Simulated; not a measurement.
# In5CoYb, r2SCAN: a self-consistent calculation at fixed positions

Program: an electronic-structure code (development build), plane waves with its own PAW datasets. The cell is a known structure type with other elements put in, at an estimated volume. It was generated, and needn't be a real material.

## Input

Lengths are in Å, energies in eV and positions fractional. Keys for the starting density, mixing and convergence are left out.

```yaml
crystal:
  lattice:
    - [4.542681, 0.0, 0.0]
    - [0.0, 4.542681, 0.0]
    - [0.0, 0.0, 7.278851]
  atoms:
    - { symbol: In, position: [0.5, 0.5, 0.0] }
    - { symbol: Co, position: [0.0, 0.0, 0.5] }
    - { symbol: In, position: [0.5, 0.0, 0.29974] }
    - { symbol: In, position: [0.0, 0.5, 0.29974] }
    - { symbol: In, position: [0.5, 0.0, 0.70026] }
    - { symbol: In, position: [0.0, 0.5, 0.70026] }
    - { symbol: Yb, position: [0.0, 0.0, 0.0] }
kpoints:
  mp_grid: { grid: [4, 4, 3], shift: [0.5, 0.5, 0.5] }
magnetization:
  spin_polarized: false
scf:
  occupations: { method: fermi_dirac }
  lower_state_search: standard
hamiltonian:
  pseudopotentials: { kind: paw }
  xc: r2scan
basis:
  ecutwfc: 500
```

## Result

- Free energy: -46998.5305 eV per cell, -6714.0758 eV per atom (its zero depends on the PAW datasets)
- Energy extrapolated to zero smearing: -46998.4484 eV per cell
- Valence electrons: 106
- k-points at the start of the run: 6
- Spin: not polarised

Electrons near each atom are the smooth valence density's integral over a sphere (radii in Å: In 1.40, Co 1.39, Yb 1.40). The spheres may overlap, only waves up to 11 Å⁻¹ are summed, and the values aren't ionic charges.

| Atom | Electrons |
|---|---|
| In 1 | 11.55 |
| Co 2 | 16.66 |
| In 3 | 11.57 |
| In 4 | 11.57 |
| In 5 | 11.57 |
| In 6 | 11.57 |
| Yb 7 | 22.12 |

Long-wave Fourier components of the smooth valence density, as its integral over the cell times exp(-iG·r), in electrons:

| h k l | d, Å | Re | Im |
|---|---|---|---|
| 0 0 1 | 7.279 | 3.39 | 0.00 |
| 0 1 0 | 4.543 | 24.8 | 0.00 |
| 1 0 0 | 4.543 | 24.8 | 0.00 |
| 0 1 1 | 3.854 | -4.66 | 0.00 |
| 0 1 -1 | 3.854 | -4.66 | 0.00 |
| 1 0 1 | 3.854 | -4.66 | 0.00 |
| 1 0 -1 | 3.854 | -4.66 | 0.00 |
| 0 0 2 | 3.639 | 12.4 | 0.00 |
| 1 1 0 | 3.212 | 6.06 | 0.00 |
| 1 -1 0 | 3.212 | 6.06 | 0.00 |
| 1 1 1 | 2.939 | 20.2 | 0.00 |
| 1 1 -1 | 2.939 | 20.2 | 0.00 |
| 1 -1 1 | 2.939 | 20.2 | 0.00 |
| 1 -1 -1 | 2.939 | 20.2 | 0.00 |

This state isn't known to be the ground state.
